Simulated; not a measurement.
# Se2Eu2, LDA with spin-orbit coupling: a self-consistent calculation at fixed positions

Program: an electronic-structure code (development build), plane waves with its own PAW datasets. The cell is a known structure type with other elements put in, at an estimated volume. It was generated, and needn't be a real material.

## Input

Lengths are in Å, energies in eV and positions fractional. Keys for the starting density, mixing and convergence are left out.

```yaml
crystal:
  lattice:
    - [0.0, 2.940911, 2.940911]
    - [2.940911, 0.0, 2.940911]
    - [5.881822, 5.881822, 0.0]
  atoms:
    - { symbol: Se, position: [0.5, 0.5, 0.25] }
    - { symbol: Se, position: [0.5, 0.5, 0.75] }
    - { symbol: Eu, position: [0.0, 0.0, 0.0], spin: 7, spin_axis: [0.0, 0.70711, 0.70711] }
    - { symbol: Eu, position: [0.0, 0.0, 0.5], spin: 7, spin_axis: [0.0, 0.70711, 0.70711] }
kpoints:
  mp_grid: { grid: [5, 5, 3], shift: [0.5, 0.5, 0.5] }
magnetization:
  noncollinear: true
  spin_orbit: true
scf:
  occupations: { method: fermi_dirac, width: 0.0117 }
hamiltonian:
  pseudopotentials: { kind: paw_fr }
  xc: lda
basis:
  ecutwfc: 420
```

## Result

- Free energy: -27924.4628 eV per cell, -6981.1157 eV per atom (its zero depends on the PAW datasets)
- Energy extrapolated to zero smearing: -27924.4624 eV per cell
- Valence electrons: 66
- k-points at the start of the run: 38
- Spin: spinor wavefunctions
- Total spin moment of the cell: about (-4.6, 6.9, 10.9) μB

Electrons near each atom are the smooth valence density's integral over a sphere (radii in Å: Se 1.40, Eu 1.40). The spheres may overlap, only waves up to 11 Å⁻¹ are summed, and the values aren't ionic charges. The spin moments are the program's own, under a smooth weight round each atom that overlaps its neighbours', so an atom can show some of a neighbour's spin and they needn't add up to the total.

| Atom | Electrons | Spin moment (x, y, z), μB |
|---|---|---|
| Se 1 | 15.19 | 0.01, -0.01, -0.01 |
| Se 2 | 15.19 | 0.01, -0.01, -0.01 |
| Eu 3 | 14.90 | -2.11, 3.16, 5.03 |
| Eu 4 | 14.90 | -2.11, 3.16, 5.03 |

Long-wave Fourier components of the smooth valence density, as its integral over the cell times exp(-iG·r), in electrons:

| h k l | d, Å | Re | Im |
|---|---|---|---|
| 0 0 2 | 3.396 | -2.10 | 0.00 |
| 0 1 0 | 3.396 | -2.09 | 0.00 |
| 1 0 0 | 3.396 | -2.10 | 0.00 |
| 1 1 2 | 3.396 | -2.10 | 0.00 |
| 0 1 2 | 2.941 | 40.7 | 0.00 |
| 1 0 2 | 2.941 | 40.7 | 0.00 |
| 1 1 0 | 2.941 | 40.7 | 0.00 |
| 0 1 -2 | 2.079 | 28.9 | 0.00 |
| 1 0 -2 | 2.079 | 28.9 | 0.00 |
| 1 1 4 | 2.079 | 28.9 | 0.00 |
| 1 -1 0 | 2.079 | 28.9 | 0.00 |
| 1 2 2 | 2.079 | 28.9 | 0.00 |
| 2 1 2 | 2.079 | 28.9 | 0.00 |
| 0 1 4 | 1.773 | -3.92 | 0.00 |

This state isn't known to be the ground state.
